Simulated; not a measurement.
# EuAs, PBE0: a self-consistent calculation at fixed positions

Program: an electronic-structure code (development build), plane waves with its own PAW datasets. The cell is a known structure type with other elements put in, at an estimated volume. It was generated, and needn't be a real material.

## Input

Lengths are in Å, energies in eV and positions fractional. Keys for the starting density, mixing and convergence are left out.

```yaml
crystal:
  lattice:
    - [0.0, 3.013177, 3.013177]
    - [3.013177, 0.0, 3.013177]
    - [3.013177, 3.013177, 0.0]
  atoms:
    - { symbol: Eu, position: [0.0, 0.0, 0.0], spin: 7.0 }
    - { symbol: As, position: [0.5, 0.5, 0.5] }
kpoints:
  mp_grid: { grid: [5, 5, 5], shift: [0, 0, 0] }
magnetization:
  spin_polarized: true
scf:
  occupations: { method: methfessel_paxton, width: 0.021 }
hamiltonian:
  pseudopotentials: { kind: paw }
  xc: pbe0
basis:
  ecutwfc: 420
```

## Result

- Free energy: -13626.3847 eV per cell, -6813.1924 eV per atom (its zero depends on the PAW datasets)
- Energy extrapolated to zero smearing: -13626.3847 eV per cell
- Valence electrons: 32
- k-points at the start of the run: 10
- Spin: collinear
- Total spin moment of the cell: about 6.0 μB

Electrons near each atom are the smooth valence density's integral over a sphere (radii in Å: Eu 1.40, As 1.40). The spheres may overlap, only waves up to 11 Å⁻¹ are summed, and the values aren't ionic charges. The spin moments are the program's own, from other spheres that don't overlap.

| Atom | Electrons | Spin moment, μB |
|---|---|---|
| Eu 1 | 14.55 | 6.17 |
| As 2 | 14.20 | -0.15 |

Long-wave Fourier components of the smooth valence density, as the integral over the cell of the density times exp(-iG·r), in electrons:

| h k l | d, Å | Re | Im |
|---|---|---|---|
| 0 1 0 | 3.479 | -0.39 | 0.00 |
| 1 0 0 | 3.479 | -0.39 | 0.00 |
| 0 0 1 | 3.479 | -0.41 | 0.00 |
| 1 1 1 | 3.479 | -0.39 | 0.00 |
| 0 1 1 | 3.013 | 19.7 | 0.00 |
| 1 0 1 | 3.013 | 19.7 | 0.00 |
| 1 1 0 | 3.013 | 19.7 | 0.00 |
| 1 -1 0 | 2.131 | 14.0 | 0.00 |
| 0 1 -1 | 2.131 | 14.0 | 0.00 |
| 1 0 -1 | 2.131 | 14.0 | 0.00 |
| 1 2 1 | 2.131 | 14.0 | 0.00 |
| 2 1 1 | 2.131 | 14.0 | 0.00 |
| 1 1 2 | 2.131 | 14.0 | 0.00 |
| 0 2 1 | 1.817 | -1.39 | 0.00 |

This state isn't known to be the ground state.
